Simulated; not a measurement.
# GeF4, a composed functional: a self-consistent calculation at fixed positions

Program: an electronic-structure code (development build), plane waves with its own PAW datasets. The system is an isolated atom, molecule or cluster in a periodic box.

## Input

Lengths are in Å, energies in eV and positions fractional. Keys for the starting density, mixing and convergence are left out.

```yaml
crystal:
  lattice:
    - [12.590321, 0.0, 0.0]
    - [0.0, 12.590321, 0.0]
    - [0.0, 0.0, 12.590321]
  atoms:
    - { symbol: Ge, position: [0.5, 0.5, 0.5] }
    - { symbol: F, position: [0.579015258, 0.579015258, 0.579015258] }
    - { symbol: F, position: [0.579015258, 0.420984742, 0.420984742] }
    - { symbol: F, position: [0.420984742, 0.579015258, 0.420984742] }
    - { symbol: F, position: [0.420984742, 0.420984742, 0.579015258] }
kpoints:
  mp_grid: { grid: [1, 1, 1], shift: [0.0, 0.0, 0.0] }
magnetization:
  spin_polarized: false
scf:
  occupations: { method: fermi_dirac }
  lower_state_search: "off"
hamiltonian:
  pseudopotentials: { kind: paw }
  xc: { exchange: rpbe, correlation: pbe }
basis:
  ecutwfc: 420
```

## Result

- Free energy: -7543.3680 eV per cell, -1508.6736 eV per atom (its zero depends on the PAW datasets)
- Energy extrapolated to zero smearing: -7543.3680 eV per cell
- Valence electrons: 42
- k-points at the start of the run: 1
- Spin: not polarised

Electrons near each atom are the smooth valence density's integral over a sphere (radii in Å: Ge 1.40, F 0.96). The spheres may overlap, only waves up to 11 Å⁻¹ are summed, and the values aren't ionic charges.

| Atom | Electrons |
|---|---|
| Ge 1 | 15.11 |
| F 2 | 6.72 |
| F 3 | 6.72 |
| F 4 | 6.72 |
| F 5 | 6.72 |

Long-wave Fourier components of the smooth valence density, as its integral over the cell times exp(-iG·r), in electrons:

| h k l | d, Å | Re | Im |
|---|---|---|---|
| 0 0 1 | 12.590 | -37.8 | 0.00 |
| 0 1 0 | 12.590 | -37.8 | 0.00 |
| 1 0 0 | 12.590 | -37.8 | 0.00 |
| 0 1 1 | 8.903 | 34.1 | 0.00 |
| 0 1 -1 | 8.903 | 34.1 | 0.00 |
| 1 0 1 | 8.903 | 34.1 | 0.00 |
| 1 0 -1 | 8.903 | 34.1 | 0.00 |
| 1 1 0 | 8.903 | 34.1 | 0.00 |
| 1 -1 0 | 8.903 | 34.1 | 0.00 |
| 1 1 1 | 7.269 | -30.9 | -2.98 |
| 1 1 -1 | 7.269 | -30.9 | 2.98 |
| 1 -1 1 | 7.269 | -30.9 | 2.98 |
| 1 -1 -1 | 7.269 | -30.9 | -2.98 |
| 0 0 2 | 6.295 | 26.7 | 0.00 |

This state isn't known to be the ground state.
